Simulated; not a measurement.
# Cu4N8, PBE: a self-consistent calculation at fixed positions

Program: an electronic-structure code (development build), plane waves with its own PAW datasets. The cell is a known structure type with other elements put in, at an estimated volume. It was generated, and needn't be a real material.

## Input

Lengths are in Å, energies in eV and positions fractional. Keys for the starting density, mixing and convergence are left out.

```yaml
crystal:
  lattice:
    - [4.65834546, 4.65834546, 0.0]
    - [0.0, 4.65834546, 2.88863406]
    - [4.65834546, 0.0, 2.88863406]
  atoms:
    - { symbol: Cu, position: [0.0, 0.0, 0.0] }
    - { symbol: Cu, position: [0.5, 0.5, 0.5] }
    - { symbol: Cu, position: [0.25, 0.25, 0.25] }
    - { symbol: Cu, position: [0.75, 0.75, 0.75] }
    - { symbol: "N", position: [0.1999, 0.5, 0.5] }
    - { symbol: "N", position: [0.6999, 0.0, 0.0] }
    - { symbol: "N", position: [0.25, 0.9499, 0.5501] }
    - { symbol: "N", position: [0.75, 0.4499, 0.0501] }
    - { symbol: "N", position: [0.3001, 0.0, 0.0] }
    - { symbol: "N", position: [0.8001, 0.5, 0.5] }
    - { symbol: "N", position: [0.25, 0.5501, 0.9499] }
    - { symbol: "N", position: [0.75, 0.0501, 0.4499] }
kpoints:
  mp_grid: { grid: [4, 4, 4], shift: [0.0, 0.5, 0.5] }
magnetization:
  spin_polarized: false
scf:
  occupations: { method: fermi_dirac }
hamiltonian:
  pseudopotentials: { kind: paw }
  xc: pbe
basis:
  ecutwfc: 420
```

## Result

- Free energy: -29547.6893 eV per cell, -2462.3074 eV per atom (its zero depends on the PAW datasets)
- Energy extrapolated to zero smearing: -29547.4658 eV per cell
- Valence electrons: 116
- k-points at the start of the run: 11
- Spin: not polarised

Electrons near each atom are the smooth valence density's integral over a sphere (radii in Å: Cu 1.40, N 1.02). The spheres may overlap, only waves up to 11 Å⁻¹ are summed, and the values aren't ionic charges.

| Atom | Electrons |
|---|---|
| Cu 1 | 19.59 |
| Cu 2 | 19.59 |
| Cu 3 | 19.59 |
| Cu 4 | 19.59 |
| N 5 | 4.53 |
| N 6 | 4.53 |
| N 7 | 4.53 |
| N 8 | 4.53 |
| N 9 | 4.53 |
| N 10 | 4.53 |
| N 11 | 4.53 |
| N 12 | 4.53 |

Long-wave Fourier components of the smooth valence density, as its integral over the cell times exp(-iG·r), in electrons:

| h k l | d, Å | Re | Im |
|---|---|---|---|
| 0 1 -1 | 3.294 | 62.3 | 0.00 |
| 2 1 1 | 3.294 | 62.3 | 0.00 |
| 1 2 1 | 2.455 | 45.3 | 0.00 |
| 1 0 -1 | 2.455 | 45.3 | 0.00 |
| 1 1 2 | 2.455 | 45.3 | 0.00 |
| 1 -1 0 | 2.455 | 45.3 | 0.00 |
| 2 0 2 | 2.329 | 34.2 | 0.00 |
| 2 2 0 | 2.329 | 34.2 | 0.00 |
| 0 2 0 | 2.172 | 16.2 | 0.00 |
| 0 0 2 | 2.172 | 16.2 | 0.00 |
| 2 0 0 | 2.172 | -16.2 | 0.00 |
| 2 2 2 | 2.172 | -16.2 | 0.00 |
| 3 2 1 | 2.083 | 9.53 | 0.00 |
| 1 2 -1 | 2.083 | -9.53 | 0.00 |

This state isn't known to be the ground state.
